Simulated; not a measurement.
# Cs3Se2O7H, r2SCAN: a self-consistent calculation at fixed positions

Program: an electronic-structure code (development build), plane waves with its own PAW datasets. The cell is a crystal's, with a point defect. It was generated, and needn't be a real material.

## Input

Lengths are in Å, energies in eV and positions fractional. Keys for the starting density, mixing and convergence are left out.

```yaml
crystal:
  lattice:
    - [5.354428, 3.125038, -0.014237]
    - [5.339084, -3.09885, -0.071727]
    - [3.216925, -0.062569, -7.459026]
  atoms:
    - { symbol: Cs, position: [0.998141, 0.978832, 0.999871] }
    - { symbol: Cs, position: [0.19136, 0.180806, 0.399902] }
    - { symbol: Cs, position: [0.774392, 0.801475, 0.605966] }
    - { symbol: Se, position: [0.423235, 0.43886, 0.775759] }
    - { symbol: Se, position: [0.581966, 0.590428, 0.221341] }
    - { symbol: O, position: [0.670411, 0.271847, 0.323878] }
    - { symbol: O, position: [0.741435, 0.285325, 0.689854] }
    - { symbol: O, position: [0.297573, 0.718349, 0.678319] }
    - { symbol: O, position: [0.280702, 0.699398, 0.302266] }
    - { symbol: O, position: [0.409984, 0.371061, 0.964251] }
    - { symbol: O, position: [0.607035, 0.612628, 0.01093] }
    - { symbol: O, position: [0.280815, 0.274135, 0.7338] }
    - { symbol: H, position: [0.498192, 0.500316, 0.987538] }
kpoints:
  mp_grid: { grid: [4, 4, 3], shift: [0.5, 0.0, 0.0] }
magnetization:
  spin_polarized: false
scf:
  occupations: { method: fermi_dirac, width: 0.0251 }
  lower_state_search: "off"
hamiltonian:
  pseudopotentials: { kind: paw }
  xc: r2scan
basis:
  ecutwfc: 500
```

## Result

- Free energy: -32006.0888 eV per cell, -2462.0068 eV per atom (its zero depends on the PAW datasets)
- Energy extrapolated to zero smearing: -32006.0888 eV per cell
- Valence electrons: 102
- k-points at the start of the run: 24
- Spin: not polarised

Electrons near each atom are the smooth valence density's integral over a sphere (radii in Å: Cs 1.40, Se 1.40, O 0.95, H 0.66). The spheres may overlap, only waves up to 11 Å⁻¹ are summed, and the values aren't ionic charges.

| Atom | Electrons |
|---|---|
| Cs 1 | 6.70 |
| Cs 2 | 6.71 |
| Cs 3 | 6.70 |
| Se 4 | 19.30 |
| Se 5 | 17.44 |
| O 6 | 5.74 |
| O 7 | 5.73 |
| O 8 | 5.99 |
| O 9 | 5.86 |
| O 10 | 6.31 |
| O 11 | 5.92 |
| O 12 | 5.63 |
| H 13 | 0.72 |

Long-wave Fourier components of the smooth valence density, as its integral over the cell times exp(-iG·r), in electrons:

| h k l | d, Å | Re | Im |
|---|---|---|---|
| 0 0 1 | 7.432 | 2.97 | 6.87 |
| 1 0 0 | 5.280 | -31.1 | -4.41 |
| 0 1 0 | 5.223 | -27.8 | -2.97 |
| 1 1 1 | 5.151 | -15.0 | -2.74 |
| 1 1 0 | 4.892 | 30.5 | 0.64 |
| 0 1 1 | 4.830 | 4.16 | -0.66 |
| 1 0 1 | 4.784 | 3.39 | 0.09 |
| 1 0 -1 | 3.945 | -18.3 | 1.87 |
| 0 1 -1 | 3.873 | -20.1 | 4.00 |
| 1 1 2 | 3.785 | -23.4 | 1.02 |
| 0 0 2 | 3.716 | -24.6 | -0.22 |
| 1 1 -1 | 3.490 | 27.3 | 3.05 |
| 0 1 2 | 3.425 | 32.8 | 2.55 |
| 1 0 2 | 3.376 | 29.4 | 4.13 |

This state isn't known to be the ground state.
